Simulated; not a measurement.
# Gd2H6, r2SCAN +U: a self-consistent calculation at fixed positions

Program: an electronic-structure code (development build), plane waves with its own PAW datasets. The cell is a known structure type with other elements put in, at an estimated volume. It was generated, and needn't be a real material.

## Input

Lengths are in Å, energies in eV and positions fractional. Keys for the starting density, mixing and convergence are left out.

```yaml
crystal:
  lattice:
    - [3.49135753, 0.0, 3.49135753]
    - [0.0, 3.49135753, 0.0]
    - [3.49135753, 0.0, -3.49135753]
  atoms:
    - { symbol: Gd, position: [0.0, 0.0, 0.0], spin: -0.73 }
    - { symbol: Gd, position: [0.5, 0.0, 0.5], spin: -0.73 }
    - { symbol: H, position: [0.25, 0.5, 0.75] }
    - { symbol: H, position: [0.75, 0.5, 0.25] }
    - { symbol: H, position: [0.0, 0.0, 0.5] }
    - { symbol: H, position: [0.5, 0.0, 0.0] }
    - { symbol: H, position: [0.25, 0.5, 0.25] }
    - { symbol: H, position: [0.75, 0.5, 0.75] }
kpoints:
  mp_grid: { grid: [4, 5, 4], shift: [0.5, 0.5, 0.5] }
magnetization:
  spin_polarized: true
scf:
  occupations: { method: fermi_dirac }
  lower_state_search: "off"
hamiltonian:
  pseudopotentials: { kind: paw }
  xc: r2scan
  hubbard:
    projectors: all-electron-ortho-atomic
    sites: [{ species: Gd, l: f, u_eff: 6.74 }]
basis:
  ecutwfc: 500
```

## Result

- Free energy: -18791.1454 eV per cell, -2348.8932 eV per atom (its zero depends on the PAW datasets)
- Valence electrons: 42
- Spin: collinear
- Total spin moment of the cell: about -14.0 μB

Electrons near each atom are the smooth valence density's integral over a sphere (radii in Å: Gd 1.40, H 0.66). The spheres may overlap, only waves up to 11 Å⁻¹ are summed, and the values aren't ionic charges. The spin moments are the program's own, from other spheres that don't overlap.

| Atom | Electrons | Spin moment, μB |
|---|---|---|
| Gd 1 | 15.57 | -6.97 |
| Gd 2 | 15.57 | -6.97 |
| H 3 | 0.64 | 0.04 |
| H 4 | 0.64 | 0.04 |
| H 5 | 0.64 | 0.04 |
| H 6 | 0.64 | 0.04 |
| H 7 | 0.64 | 0.04 |
| H 8 | 0.64 | 0.04 |

Long-wave Fourier components of the smooth valence density, as the integral over the cell of the density times exp(-iG·r), in electrons:

| h k l | d, Å | Re | Im |
|---|---|---|---|
| 0 1 0 | 3.491 | 21.4 | 0.00 |
| 1 0 1 | 3.491 | 21.4 | 0.00 |
| 1 0 -1 | 3.491 | 21.4 | 0.00 |
| 0 0 2 | 2.469 | 15.9 | 0.00 |
| 1 1 1 | 2.469 | 15.9 | 0.00 |
| 1 1 -1 | 2.469 | 15.9 | 0.00 |
| 1 -1 1 | 2.469 | 15.9 | 0.00 |
| 1 -1 -1 | 2.469 | 15.9 | 0.00 |
| 2 0 0 | 2.469 | 15.9 | 0.00 |
| 0 1 2 | 2.016 | 16.1 | 0.00 |
| 0 1 -2 | 2.016 | 16.1 | 0.00 |
| 2 1 0 | 2.016 | 16.1 | 0.00 |
| 2 -1 0 | 2.016 | 16.1 | 0.00 |
| 0 2 0 | 1.746 | 12.4 | 0.00 |

This state isn't known to be the ground state.
